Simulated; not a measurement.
# B2Ni8La2, a composed functional: a self-consistent calculation at fixed positions

Program: an electronic-structure code (development build), plane waves with its own PAW datasets. The cell is strained, with displaced atoms. It was generated, and needn't be a real material.

## Input

Lengths are in Å, energies in eV and positions fractional. Keys for the starting density, mixing and convergence are left out.

```yaml
crystal:
  lattice:
    - [2.659238, 4.636389, 0.016383]
    - [-2.661705, 4.637819, 0.009048]
    - [0.009864, 0.019746, 7.128826]
  atoms:
    - { symbol: B, position: [0.357136, 0.303465, 0.466857] }
    - { symbol: B, position: [0.580483, 0.735969, 0.505535] }
    - { symbol: Ni, position: [0.488423, 0.500561, 0.284244] }
    - { symbol: Ni, position: [0.509232, 0.006392, 0.235759] }
    - { symbol: Ni, position: [0.060425, 0.454147, 0.263862] }
    - { symbol: Ni, position: [0.004602, 0.492684, 0.731088] }
    - { symbol: Ni, position: [0.487343, 0.992136, 0.700904] }
    - { symbol: Ni, position: [0.504945, 0.466252, 0.757368] }
    - { symbol: Ni, position: [0.278256, 0.334336, 0.983799] }
    - { symbol: Ni, position: [0.65658, 0.716853, 0.998718] }
    - { symbol: La, position: [0.924365, 0.10334, 0.545071] }
    - { symbol: La, position: [0.996255, 0.987781, 0.981581] }
kpoints:
  mp_grid: { grid: [4, 4, 3], shift: [0.5, 0.5, 0.0] }
magnetization:
  spin_polarized: false
scf:
  occupations: { method: cold, width: 0.0235 }
  lower_state_search: "off"
hamiltonian:
  pseudopotentials: { kind: paw }
  xc: { exchange: { rpw86: 0.65, rpbe: 0.35 }, correlation: lyp }
basis:
  ecutwfc: 420
```

## Result

- Free energy: -59763.2764 eV per cell, -4980.2730 eV per atom (its zero depends on the PAW datasets)
- Energy extrapolated to zero smearing: -59763.2765 eV per cell
- Valence electrons: 172
- k-points at the start of the run: 24
- Spin: not polarised

Electrons near each atom are the smooth valence density's integral over a sphere (radii in Å: B 1.15, Ni 1.38, La 1.40). The spheres may overlap, only waves up to 11 Å⁻¹ are summed, and the values aren't ionic charges.

| Atom | Electrons |
|---|---|
| B 1 | 2.84 |
| B 2 | 2.77 |
| Ni 3 | 17.76 |
| Ni 4 | 17.91 |
| Ni 5 | 17.84 |
| Ni 6 | 17.80 |
| Ni 7 | 18.09 |
| Ni 8 | 17.77 |
| Ni 9 | 17.96 |
| Ni 10 | 17.80 |
| La 11 | 8.43 |
| La 12 | 8.30 |

Long-wave Fourier components of the smooth valence density, as its integral over the cell times exp(-iG·r), in electrons:

| h k l | d, Å | Re | Im |
|---|---|---|---|
| 0 0 1 | 7.129 | 19.1 | 4.53 |
| 1 1 0 | 4.637 | -43.4 | 2.96 |
| 0 1 0 | 4.616 | -30.7 | -10.1 |
| 1 0 0 | 4.614 | -34.7 | -7.03 |
| 1 1 1 | 3.897 | -13.3 | 3.25 |
| 1 0 1 | 3.883 | -9.06 | 0.45 |
| 1 1 -1 | 3.877 | -19.3 | -0.79 |
| 0 1 1 | 3.876 | -6.24 | 5.59 |
| 0 1 -1 | 3.874 | -6.31 | 5.46 |
| 1 0 -1 | 3.865 | -0.28 | -6.12 |
| 0 0 2 | 3.564 | -41.1 | -2.32 |
| 1 1 2 | 2.833 | 6.64 | 8.62 |
| 1 0 2 | 2.828 | 23.2 | 5.74 |
| 0 1 2 | 2.822 | 25.1 | -10.8 |

This state isn't known to be the ground state.
